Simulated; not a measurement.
# Cu4CdHo, a composed functional: a self-consistent calculation at fixed positions

Program: an electronic-structure code (development build), plane waves with its own PAW datasets. The cell matches entry 7222713 of the Crystallography Open Database, at 1.043 times its volume per atom.

## Input

Lengths are in Å, energies in eV and positions fractional. Keys for the starting density, mixing and convergence are left out.

```yaml
crystal:
  lattice:
    - [0.0, 3.666128, 3.666128]
    - [3.666128, 0.0, 3.666128]
    - [3.666128, 3.666128, 0.0]
  atoms:
    - { symbol: Cu, position: [0.37423, 0.37423, 0.37423] }
    - { symbol: Cu, position: [0.87731, 0.37423, 0.37423] }
    - { symbol: Cu, position: [0.37423, 0.37423, 0.87731] }
    - { symbol: Cu, position: [0.37423, 0.87731, 0.37423] }
    - { symbol: Cd, position: [0.0, 0.0, 0.0] }
    - { symbol: Ho, position: [0.75, 0.75, 0.75] }
kpoints:
  mp_grid: { grid: [4, 4, 4], shift: [0.0, 0.0, 0.0] }
magnetization:
  spin_polarized: false
scf:
  occupations: { method: fermi_dirac }
  lower_state_search: standard
hamiltonian:
  pseudopotentials: { kind: paw }
  xc: { exchange: r2scan, correlation: pbe }
basis:
  ecutwfc: 500
```

## Result

- Free energy: -46117.2814 eV per cell, -7686.2136 eV per atom (its zero depends on the PAW datasets)
- Energy extrapolated to zero smearing: -46117.0531 eV per cell
- Valence electrons: 117
- k-points at the start of the run: 36 (the crystal's symmetry wasn't imposed)
- Spin: not polarised

Electrons near each atom are the smooth valence density's integral over a sphere (radii in Å: Cu 1.40, Cd 1.40, Ho 1.40). The spheres may overlap, only waves up to 11 Å⁻¹ are summed, and the values aren't ionic charges.

| Atom | Electrons |
|---|---|
| Cu 1 | 18.58 |
| Cu 2 | 18.58 |
| Cu 3 | 18.58 |
| Cu 4 | 18.58 |
| Cd 5 | 18.79 |
| Ho 6 | 18.93 |

Long-wave Fourier components of the smooth valence density, as its integral over the cell times exp(-iG·r), in electrons:

| h k l | d, Å | Re | Im |
|---|---|---|---|
| 1 1 1 | 4.233 | -6.85 | 7.33 |
| 0 0 1 | 4.233 | -6.85 | -7.33 |
| 0 1 0 | 4.233 | -6.85 | -7.33 |
| 1 0 0 | 4.233 | -6.85 | -7.33 |
| 0 1 1 | 3.666 | -0.68 | 0.00 |
| 1 0 1 | 3.666 | -0.68 | 0.00 |
| 1 1 0 | 3.666 | -0.68 | 0.00 |
| 1 1 2 | 2.592 | 24.2 | 0.00 |
| 1 -1 0 | 2.592 | 24.2 | 0.00 |
| 0 1 -1 | 2.592 | 24.2 | 0.00 |
| 1 0 -1 | 2.592 | 24.2 | 0.00 |
| 1 2 1 | 2.592 | 24.2 | 0.00 |
| 2 1 1 | 2.592 | 24.2 | 0.00 |
| 0 1 2 | 2.211 | 27.7 | -27.7 |

This state isn't known to be the ground state.
